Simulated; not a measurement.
# Tl2Rh2Y, r2SCAN: a self-consistent calculation at fixed positions

Program: an electronic-structure code (development build), plane waves with its own PAW datasets. The cell is a known structure type with other elements put in, at an estimated volume. It was generated, and needn't be a real material.

## Input

Lengths are in Å, energies in eV and positions fractional. Keys for the starting density, mixing and convergence are left out.

```yaml
crystal:
  lattice:
    - [0.0, 4.44944719, 0.0]
    - [4.44944719, 0.0, 0.0]
    - [2.22472359, 2.22472359, -5.55370507]
  atoms:
    - { symbol: Tl, position: [0.38, 0.38, 0.24] }
    - { symbol: Tl, position: [0.62, 0.62, 0.76] }
    - { symbol: Rh, position: [0.75, 0.25, 0.5] }
    - { symbol: Rh, position: [0.25, 0.75, 0.5] }
    - { symbol: "Y", position: [0.0, 0.0, 0.0] }
kpoints:
  mp_grid: { grid: [4, 4, 3], shift: [0.0, 0.0, 0.5] }
magnetization:
  spin_polarized: false
scf:
  occupations: { method: fermi_dirac, width: 0.0108 }
  lower_state_search: "off"
hamiltonian:
  pseudopotentials: { kind: paw }
  xc: r2scan
basis:
  ecutwfc: 500
```

## Result

- Free energy: -39608.0150 eV per cell, -7921.6030 eV per atom (its zero depends on the PAW datasets)
- Energy extrapolated to zero smearing: -39608.0139 eV per cell
- Valence electrons: 71
- k-points at the start of the run: 17
- Spin: not polarised

Electrons near each atom are the smooth valence density's integral over a sphere (radii in Å: Tl 1.40, Rh 1.40, Y 1.40). The spheres may overlap, only waves up to 11 Å⁻¹ are summed, and the values aren't ionic charges.

| Atom | Electrons |
|---|---|
| Tl 1 | 11.64 |
| Tl 2 | 11.64 |
| Rh 3 | 16.22 |
| Rh 4 | 16.22 |
| Y 5 | 8.61 |

Long-wave Fourier components of the smooth valence density, as its integral over the cell times exp(-iG·r), in electrons:

| h k l | d, Å | Re | Im |
|---|---|---|---|
| 0 0 1 | 5.554 | -19.9 | 0.00 |
| 0 1 0 | 4.130 | -6.34 | 0.00 |
| 0 1 1 | 4.130 | -6.34 | 0.00 |
| 1 0 0 | 4.130 | -6.34 | 0.00 |
| 1 0 1 | 4.130 | -6.34 | 0.00 |
| 1 1 1 | 3.146 | -2.36 | 0.00 |
| 1 -1 0 | 3.146 | -2.38 | 0.00 |
| 0 1 2 | 2.846 | 13.0 | 0.00 |
| 0 1 -1 | 2.846 | 13.0 | 0.00 |
| 1 0 2 | 2.846 | 13.0 | 0.00 |
| 1 0 -1 | 2.846 | 13.0 | 0.00 |
| 0 0 2 | 2.777 | 12.0 | 0.00 |
| 1 1 0 | 2.737 | 25.2 | 0.00 |
| 1 1 2 | 2.737 | 25.2 | 0.00 |

This state isn't known to be the ground state.
